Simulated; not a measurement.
# Sn2Zr6, a composed functional: a self-consistent calculation at fixed positions

Program: an electronic-structure code (development build), plane waves with its own PAW datasets. The cell is a known structure type with other elements put in, at an estimated volume, with no exact symmetry. It was generated, and needn't be a real material.

## Input

Lengths are in Å, energies in eV and positions fractional. Keys for the starting density, mixing and convergence are left out.

```yaml
crystal:
  lattice:
    - [5.83930336, -0.03326376, -0.08042124]
    - [-0.03326376, 5.65848005, 0.02926938]
    - [-0.08042124, 0.02926938, 5.74809877]
  atoms:
    - { symbol: Sn, position: [0.051664, 0.997358, 0.086099] }
    - { symbol: Sn, position: [0.46973, 0.496111, 0.486584] }
    - { symbol: Zr, position: [0.253417, 0.004596, 0.467755] }
    - { symbol: Zr, position: [0.548671, 0.780233, 0.018039] }
    - { symbol: Zr, position: [0.758128, 0.015261, 0.475261] }
    - { symbol: Zr, position: [0.446569, 0.270748, 0.980622] }
    - { symbol: Zr, position: [0.047091, 0.485079, 0.690823] }
    - { symbol: Zr, position: [0.974603, 0.445901, 0.213814] }
kpoints:
  mp_grid: { grid: [3, 3, 3], shift: [0.0, 0.0, 0.0] }
magnetization:
  spin_polarized: false
scf:
  occupations: { method: cold, width: 0.2028 }
  lower_state_search: "off"
hamiltonian:
  pseudopotentials: { kind: paw }
  xc: { exchange: { slater: 0.22, rpbe: 0.78 }, correlation: pbe }
basis:
  ecutwfc: 420
```

## Result

- Free energy: -36908.4854 eV per cell, -4613.5607 eV per atom (its zero depends on the PAW datasets)
- Energy extrapolated to zero smearing: -36908.4876 eV per cell
- Valence electrons: 100
- k-points at the start of the run: 14
- Spin: not polarised

Electrons near each atom are the smooth valence density's integral over a sphere (radii in Å: Sn 1.40, Zr 1.40). The spheres may overlap, only waves up to 11 Å⁻¹ are summed, and the values aren't ionic charges.

| Atom | Electrons |
|---|---|
| Sn 1 | 12.63 |
| Sn 2 | 12.39 |
| Zr 3 | 10.25 |
| Zr 4 | 10.00 |
| Zr 5 | 10.05 |
| Zr 6 | 10.10 |
| Zr 7 | 10.06 |
| Zr 8 | 10.14 |

Long-wave Fourier components of the smooth valence density, as its integral over the cell times exp(-iG·r), in electrons:

| h k l | d, Å | Re | Im |
|---|---|---|---|
| 1 0 0 | 5.837 | 0.35 | -7.69 |
| 0 0 1 | 5.746 | -2.81 | -11.0 |
| 0 1 0 | 5.658 | 1.16 | -5.58 |
| 1 0 -1 | 4.153 | 0.13 | 4.87 |
| 1 -1 0 | 4.086 | 8.69 | 3.51 |
| 0 1 1 | 4.052 | 4.74 | -6.67 |
| 1 1 0 | 4.040 | 0.22 | -2.45 |
| 1 0 1 | 4.040 | 3.78 | -4.78 |
| 0 1 -1 | 4.012 | 5.01 | 8.54 |
| 1 -1 -1 | 3.373 | 4.63 | 0.01 |
| 1 1 -1 | 3.324 | 1.92 | 0.65 |
| 1 -1 1 | 3.289 | 1.66 | -8.08 |
| 1 1 1 | 3.286 | -12.7 | -9.96 |
| 2 0 0 | 2.919 | 21.8 | -2.18 |

This state isn't known to be the ground state.
